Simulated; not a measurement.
# F8Rb4W2, PBE: a self-consistent calculation at fixed positions

Program: an electronic-structure code (development build), plane waves with its own PAW datasets. The cell is a known structure type with other elements put in, at an estimated volume. It was generated, and needn't be a real material.

## Input

Lengths are in Å, energies in eV and positions fractional. Keys for the starting density, mixing and convergence are left out.

```yaml
crystal:
  lattice:
    - [0.0, 6.463675, 0.0]
    - [6.603027, -3.231837, 0.0]
    - [3.518018, 0.0, -7.270899]
  atoms:
    - { symbol: F, position: [0.084, 0.168, 0.649] }
    - { symbol: F, position: [0.916, 0.832, 0.351] }
    - { symbol: Rb, position: [0.517, 0.034, 0.757] }
    - { symbol: Rb, position: [0.483, 0.966, 0.243] }
    - { symbol: F, position: [0.38, 0.282, 0.926] }
    - { symbol: F, position: [0.098, 0.718, 0.074] }
    - { symbol: F, position: [0.62, 0.718, 0.074] }
    - { symbol: F, position: [0.902, 0.282, 0.926] }
    - { symbol: F, position: [0.336, 0.672, 0.623] }
    - { symbol: F, position: [0.664, 0.328, 0.377] }
    - { symbol: W, position: [0.175, 0.35, 0.773] }
    - { symbol: W, position: [0.825, 0.65, 0.227] }
    - { symbol: Rb, position: [0.846, 0.692, 0.738] }
    - { symbol: Rb, position: [0.154, 0.308, 0.262] }
kpoints:
  mp_grid: { grid: [3, 3, 3], shift: [0.0, 0.0, 0.0] }
magnetization:
  spin_polarized: false
scf:
  occupations: { method: fermi_dirac, width: 0.0286 }
  lower_state_search: "off"
hamiltonian:
  pseudopotentials: { kind: paw }
  xc: pbe
basis:
  ecutwfc: 420
```

## Result

- Free energy: -40304.2044 eV per cell, -2878.8717 eV per atom (its zero depends on the PAW datasets)
- Energy extrapolated to zero smearing: -40304.1569 eV per cell
- Valence electrons: 120
- k-points at the start of the run: 10
- Spin: not polarised

Electrons near each atom are the smooth valence density's integral over a sphere (radii in Å: F 0.96, Rb 1.40, W 1.40). The spheres may overlap, only waves up to 11 Å⁻¹ are summed, and the values aren't ionic charges.

| Atom | Electrons |
|---|---|
| F 1 | 6.77 |
| F 2 | 6.77 |
| Rb 3 | 7.45 |
| Rb 4 | 7.45 |
| F 5 | 6.75 |
| F 6 | 6.75 |
| F 7 | 6.75 |
| F 8 | 6.75 |
| F 9 | 6.73 |
| F 10 | 6.73 |
| W 11 | 13.13 |
| W 12 | 13.13 |
| Rb 13 | 7.46 |
| Rb 14 | 7.46 |

Long-wave Fourier components of the smooth valence density, as its integral over the cell times exp(-iG·r), in electrons:

| h k l | d, Å | Re | Im |
|---|---|---|---|
| 0 0 1 | 7.271 | 9.41 | 0.00 |
| 0 1 1 | 6.079 | 16.3 | 0.00 |
| 0 1 0 | 5.944 | -10.0 | 0.00 |
| 1 0 0 | 5.678 | 10.1 | 0.00 |
| 1 -1 0 | 5.678 | 10.1 | 0.00 |
| 1 0 1 | 5.009 | 19.9 | 0.00 |
| 1 -1 -1 | 5.009 | 19.9 | 0.00 |
| 1 0 -1 | 4.082 | -19.7 | 0.00 |
| 1 -1 1 | 4.082 | -19.7 | 0.00 |
| 0 1 2 | 3.963 | 24.6 | 0.00 |
| 0 1 -1 | 3.853 | -22.8 | 0.00 |
| 0 0 2 | 3.635 | -25.9 | 0.00 |
| 1 1 1 | 3.620 | -9.88 | 0.00 |
| 1 -2 -1 | 3.620 | -9.88 | 0.00 |

This state isn't known to be the ground state.
